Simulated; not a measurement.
# RuHf, HSE06: a self-consistent calculation at fixed positions

Program: an electronic-structure code (development build), plane waves with its own PAW datasets. The cell is a known structure type with other elements put in, at an estimated volume. It was generated, and needn't be a real material.

## Input

Lengths are in Å, energies in eV and positions fractional. Keys for the starting density, mixing and convergence are left out.

```yaml
crystal:
  lattice:
    - [3.202997, 0.0, 0.0]
    - [0.0, 3.202997, 0.0]
    - [0.0, 0.0, 3.202997]
  atoms:
    - { symbol: Ru, position: [0.0, 0.0, 0.0] }
    - { symbol: Hf, position: [0.5, 0.5, 0.5] }
kpoints:
  mp_grid: { grid: [4, 4, 4], shift: [0, 0, 0] }
magnetization:
  spin_polarized: false
scf:
  occupations: { method: fermi_dirac }
hamiltonian:
  pseudopotentials: { kind: paw }
  xc: hse06
basis:
  ecutwfc: 420
```

## Result

The hybrid ran on the mesh above. Its free energy and density were then corrected to a 6×6×6 mesh, by adding the change that a PBE run showed between the two meshes.

- Free energy: -21603.8922 eV per cell, -10801.9461 eV per atom (its zero depends on the PAW datasets)
- Valence electrons: 42
- k-points at the start of the run: 10
- Spin: not polarised

Electrons near each atom are the smooth valence density's integral over a sphere (radii in Å: Ru 1.40, Hf 1.40). The spheres may overlap, only waves up to 11 Å⁻¹ are summed, and the values aren't ionic charges.

| Atom | Electrons |
|---|---|
| Ru 1 | 15.39 |
| Hf 2 | 24.16 |

Long-wave Fourier components of the smooth valence density, as its integral over the cell times exp(-iG·r), in electrons:

| h k l | d, Å | Re | Im |
|---|---|---|---|
| 0 0 1 | 3.203 | -7.84 | 0.00 |
| 0 1 0 | 3.203 | -7.84 | 0.00 |
| 1 0 0 | 3.203 | -7.84 | 0.00 |
| 0 1 1 | 2.265 | 20.8 | 0.00 |
| 0 1 -1 | 2.265 | 20.8 | 0.00 |
| 1 0 1 | 2.265 | 20.8 | 0.00 |
| 1 0 -1 | 2.265 | 20.8 | 0.00 |
| 1 1 0 | 2.265 | 20.8 | 0.00 |
| 1 -1 0 | 2.265 | 20.8 | 0.00 |
| 1 1 1 | 1.849 | -6.08 | 0.00 |
| 1 1 -1 | 1.849 | -6.08 | 0.00 |
| 1 -1 1 | 1.849 | -6.08 | 0.00 |
| 1 -1 -1 | 1.849 | -6.08 | 0.00 |
| 0 0 2 | 1.601 | 12.4 | 0.00 |

This state isn't known to be the ground state.
